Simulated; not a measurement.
# C2H4Cl2, PBE: a self-consistent calculation at fixed positions

Program: an electronic-structure code (development build), plane waves with its own PAW datasets. The system is an isolated atom, molecule or cluster in a periodic box.

## Input

Lengths are in Å, energies in eV and positions fractional. Keys for the starting density, mixing and convergence are left out.

```yaml
crystal:
  lattice:
    - [11.990756, 0.0, 0.0]
    - [0.0, 10.3964, 0.0]
    - [0.0, 0.0, 11.203889]
  atoms:
    - { symbol: C, position: [0.448640796, 0.46868264, 0.460945742], spin: 0.25 }
    - { symbol: C, position: [0.536289835, 0.528068836, 0.540147968], spin: 0.25 }
    - { symbol: H, position: [0.474929021, 0.478654489, 0.369328433], spin: 0.0 }
    - { symbol: H, position: [0.437063071, 0.376458913, 0.495082008], spin: 0.0 }
    - { symbol: Cl, position: [0.332308376, 0.563698673, 0.471605231], spin: 0.25 }
    - { symbol: H, position: [0.509818178, 0.518624316, 0.630671567], spin: 0.0 }
    - { symbol: Cl, position: [0.667691624, 0.446018871, 0.515837232], spin: 0.25 }
    - { symbol: H, position: [0.553522981, 0.623541087, 0.521735573], spin: 0.0 }
kpoints:
  mp_grid: { grid: [1, 1, 1], shift: [0.0, 0.0, 0.0] }
magnetization:
  spin_polarized: true
scf:
  occupations: { method: cold, width: 0.1132 }
hamiltonian:
  pseudopotentials: { kind: paw }
  xc: pbe
basis:
  ecutwfc: 420
total_charge: 1
```

## Result

- Free energy: -2717.7792 eV per cell, -339.7224 eV per atom (its zero depends on the PAW datasets)
- Energy extrapolated to zero smearing: -2717.7838 eV per cell
- Valence electrons: 25
- k-points at the start of the run: 1
- Spin: collinear
- Total spin moment of the cell: about 1.0 μB

Electrons near each atom are the smooth valence density's integral over a sphere (radii in Å: C 1.06, H 0.66, Cl 1.28). The spheres may overlap, only waves up to 11 Å⁻¹ are summed, and the values aren't ionic charges. The spin moments are the program's own, from other spheres that don't overlap.

| Atom | Electrons | Spin moment, μB |
|---|---|---|
| C 1 | 4.67 | 0.02 |
| C 2 | 4.56 | 0.02 |
| H 3 | 0.88 | 0.00 |
| H 4 | 0.93 | 0.00 |
| Cl 5 | 6.25 | 0.18 |
| H 6 | 0.89 | 0.01 |
| Cl 7 | 6.12 | 0.20 |
| H 8 | 0.95 | 0.00 |

Long-wave Fourier components of the smooth valence density, as its integral over the cell times exp(-iG·r), in electrons:

| h k l | d, Å | Re | Im |
|---|---|---|---|
| 1 0 0 | 11.991 | -17.1 | -0.47 |
| 0 0 1 | 11.204 | -23.0 | -0.39 |
| 0 1 0 | 10.396 | -22.3 | 0.28 |
| 1 0 1 | 8.186 | 13.5 | 0.47 |
| 1 0 -1 | 8.186 | 17.8 | 0.24 |
| 1 1 0 | 7.855 | 18.3 | 0.20 |
| 1 -1 0 | 7.855 | 12.4 | 0.43 |
| 0 1 1 | 7.621 | 20.5 | 0.10 |
| 0 1 -1 | 7.621 | 20.4 | -0.56 |
| 1 1 1 | 6.432 | -14.6 | -0.40 |
| 1 1 -1 | 6.432 | -18.9 | 0.13 |
| 1 -1 1 | 6.432 | -9.51 | -0.24 |
| 1 -1 -1 | 6.432 | -12.8 | -0.40 |
| 2 0 0 | 5.995 | 2.86 | 0.76 |

This state isn't known to be the ground state.
